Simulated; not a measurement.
# Fe3PO7, r2SCAN +U: a self-consistent calculation at fixed positions

Program: an electronic-structure code (development build), plane waves with its own PAW datasets. The cell matches entry 9012186 of the Crystallography Open Database, at 1.001 times its volume per atom.

## Input

Lengths are in Å, energies in eV and positions fractional. Keys for the starting density, mixing and convergence are left out.

```yaml
crystal:
  lattice:
    - [4.00415602, 2.31179743, 2.28833065]
    - [-4.00415602, 2.31179743, 2.28833065]
    - [0.0, -4.62360485, 2.28833065]
  atoms:
    - { symbol: Fe, position: [0.5395, 0.1485, 0.5395] }
    - { symbol: Fe, position: [0.5395, 0.5395, 0.1485] }
    - { symbol: Fe, position: [0.1485, 0.5395, 0.5395] }
    - { symbol: P, position: [0.0, 0.0, 0.0] }
    - { symbol: O, position: [0.2289, 0.2289, 0.2289] }
    - { symbol: O, position: [0.3895, 0.7668, 0.3895] }
    - { symbol: O, position: [0.3895, 0.3895, 0.7668] }
    - { symbol: O, position: [0.7668, 0.3895, 0.3895] }
    - { symbol: O, position: [0.833, 0.144, 0.833] }
    - { symbol: O, position: [0.833, 0.833, 0.144] }
    - { symbol: O, position: [0.144, 0.833, 0.833] }
kpoints:
  mp_grid: { grid: [4, 4, 4], shift: [0.5, 0.5, 0.5] }
magnetization:
  spin_polarized: true
scf:
  occupations: { method: fermi_dirac }
hamiltonian:
  pseudopotentials: { kind: paw }
  xc: r2scan
  hubbard:
    projectors: all-electron-ortho-atomic
    sites: [{ species: Fe, l: d, u_eff: 5.96 }]
basis:
  ecutwfc: 500
```

## Result

- Free energy: -18193.5399 eV per cell, -1653.9582 eV per atom (its zero depends on the PAW datasets)
- Energy extrapolated to zero smearing: -18193.5399 eV per cell
- Valence electrons: 95
- k-points at the start of the run: 32 (the crystal's symmetry wasn't imposed)
- Spin: collinear
- Total spin moment of the cell: about 5.0 μB

Electrons near each atom are the smooth valence density's integral over a sphere (radii in Å: Fe 1.40, P 1.39, O 0.95). The spheres may overlap, only waves up to 11 Å⁻¹ are summed, and the values aren't ionic charges. The spin moments are the program's own, from other spheres that don't overlap.

| Atom | Electrons | Spin moment, μB |
|---|---|---|
| Fe 1 | 15.82 | -3.98 |
| Fe 2 | 15.81 | 4.00 |
| Fe 3 | 15.81 | 4.00 |
| P 4 | 10.14 | 0.00 |
| O 5 | 5.97 | 0.04 |
| O 6 | 5.83 | 0.11 |
| O 7 | 5.83 | 0.09 |
| O 8 | 5.83 | 0.09 |
| O 9 | 6.01 | -0.06 |
| O 10 | 6.01 | 0.07 |
| O 11 | 6.01 | 0.07 |

Long-wave Fourier components of the smooth valence density, as its integral over the cell times exp(-iG·r), in electrons:

| h k l | d, Å | Re | Im |
|---|---|---|---|
| 0 0 1 | 4.879 | -13.3 | -5.93 |
| 0 1 0 | 4.879 | -13.3 | -5.94 |
| 1 0 0 | 4.879 | -13.3 | -5.93 |
| 0 1 -1 | 4.004 | -0.25 | 0.00 |
| 1 0 -1 | 4.004 | -0.23 | 0.00 |
| 1 -1 0 | 4.004 | -0.25 | 0.00 |
| 1 -1 1 | 3.095 | 32.4 | -15.6 |
| 1 -1 -1 | 3.095 | 32.4 | 15.6 |
| 1 1 -1 | 3.095 | 32.4 | -15.6 |
| 0 1 1 | 3.076 | 11.3 | 16.3 |
| 1 0 1 | 3.076 | 11.3 | 16.3 |
| 1 1 0 | 3.076 | 11.3 | 16.3 |
| 0 1 -2 | 2.449 | -1.19 | -9.40 |
| 1 0 -2 | 2.449 | -1.20 | -9.40 |

This state isn't known to be the ground state.
